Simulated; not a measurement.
# B4COBr6, a composed functional: a self-consistent calculation at fixed positions

Program: an electronic-structure code (development build), plane waves with its own PAW datasets. The cell is a known structure type with other elements put in, at an estimated volume. It was generated, and needn't be a real material.

## Input

Lengths are in Å, energies in eV and positions fractional. Keys for the starting density, mixing and convergence are left out.

```yaml
crystal:
  lattice:
    - [5.882547, 3.396293, 2.668165]
    - [-5.882547, 3.396293, 2.668165]
    - [0.0, -6.792585, 2.668165]
  atoms:
    - { symbol: B, position: [0.3011, 0.301, 0.3011] }
    - { symbol: B, position: [0.3183, 0.3183, 0.0671] }
    - { symbol: B, position: [0.0671, 0.3183, 0.3183] }
    - { symbol: B, position: [0.3183, 0.0671, 0.3183] }
    - { symbol: C, position: [0.5047, 0.5046, 0.5047] }
    - { symbol: O, position: [0.6484, 0.6483, 0.6484] }
    - { symbol: Br, position: [0.11823, 0.11824, 0.79823] }
    - { symbol: Br, position: [0.79823, 0.11823, 0.11824] }
    - { symbol: Br, position: [0.11824, 0.79823, 0.11823] }
    - { symbol: Br, position: [0.5373, 0.5373, 0.0806] }
    - { symbol: Br, position: [0.0806, 0.5373, 0.5373] }
    - { symbol: Br, position: [0.5373, 0.0806, 0.5373] }
kpoints:
  mp_grid: { grid: [3, 3, 3], shift: [0.0, 0.0, 0.0] }
magnetization:
  spin_polarized: false
scf:
  occupations: { method: gaussian, width: 0.1835 }
  lower_state_search: "off"
hamiltonian:
  pseudopotentials: { kind: paw }
  xc:
    exchange: { pbe: { weight: 1.0, kappa: 0.466, mu: 0.2463 } }
    correlation: lda
basis:
  ecutwfc: 420
```

## Result

- Free energy: -18432.9762 eV per cell, -1536.0813 eV per atom (its zero depends on the PAW datasets)
- Energy extrapolated to zero smearing: -18432.9762 eV per cell
- Valence electrons: 64
- k-points at the start of the run: 10
- Spin: not polarised

Electrons near each atom are the smooth valence density's integral over a sphere (radii in Å: B 1.15, C 1.06, O 0.95, Br 1.40). The spheres may overlap, only waves up to 11 Å⁻¹ are summed, and the values aren't ionic charges.

| Atom | Electrons |
|---|---|
| B 1 | 3.37 |
| B 2 | 3.18 |
| B 3 | 3.18 |
| B 4 | 3.18 |
| C 5 | 4.83 |
| O 6 | 5.95 |
| Br 7 | 6.26 |
| Br 8 | 6.26 |
| Br 9 | 6.26 |
| Br 10 | 6.26 |
| Br 11 | 6.26 |
| Br 12 | 6.26 |

Long-wave Fourier components of the smooth valence density, as its integral over the cell times exp(-iG·r), in electrons:

| h k l | d, Å | Re | Im |
|---|---|---|---|
| 0 0 1 | 6.294 | -3.28 | -5.65 |
| 1 0 0 | 6.294 | -3.28 | -5.65 |
| 0 1 0 | 6.294 | -3.28 | -5.65 |
| 1 0 -1 | 5.883 | 9.30 | 0.00 |
| 0 1 -1 | 5.883 | 9.30 | 0.01 |
| 1 -1 0 | 5.883 | 9.30 | -0.01 |
| 1 1 -1 | 4.298 | 6.33 | 4.10 |
| 1 -1 -1 | 4.298 | 6.33 | -4.10 |
| 1 -1 1 | 4.298 | 6.33 | 4.11 |
| 0 1 1 | 3.725 | 0.89 | -1.03 |
| 1 1 0 | 3.725 | 0.89 | -1.03 |
| 1 0 1 | 3.725 | 0.89 | -1.02 |
| 1 0 -2 | 3.470 | -13.8 | -2.00 |
| 2 0 -1 | 3.470 | -13.8 | 2.00 |

This state isn't known to be the ground state.
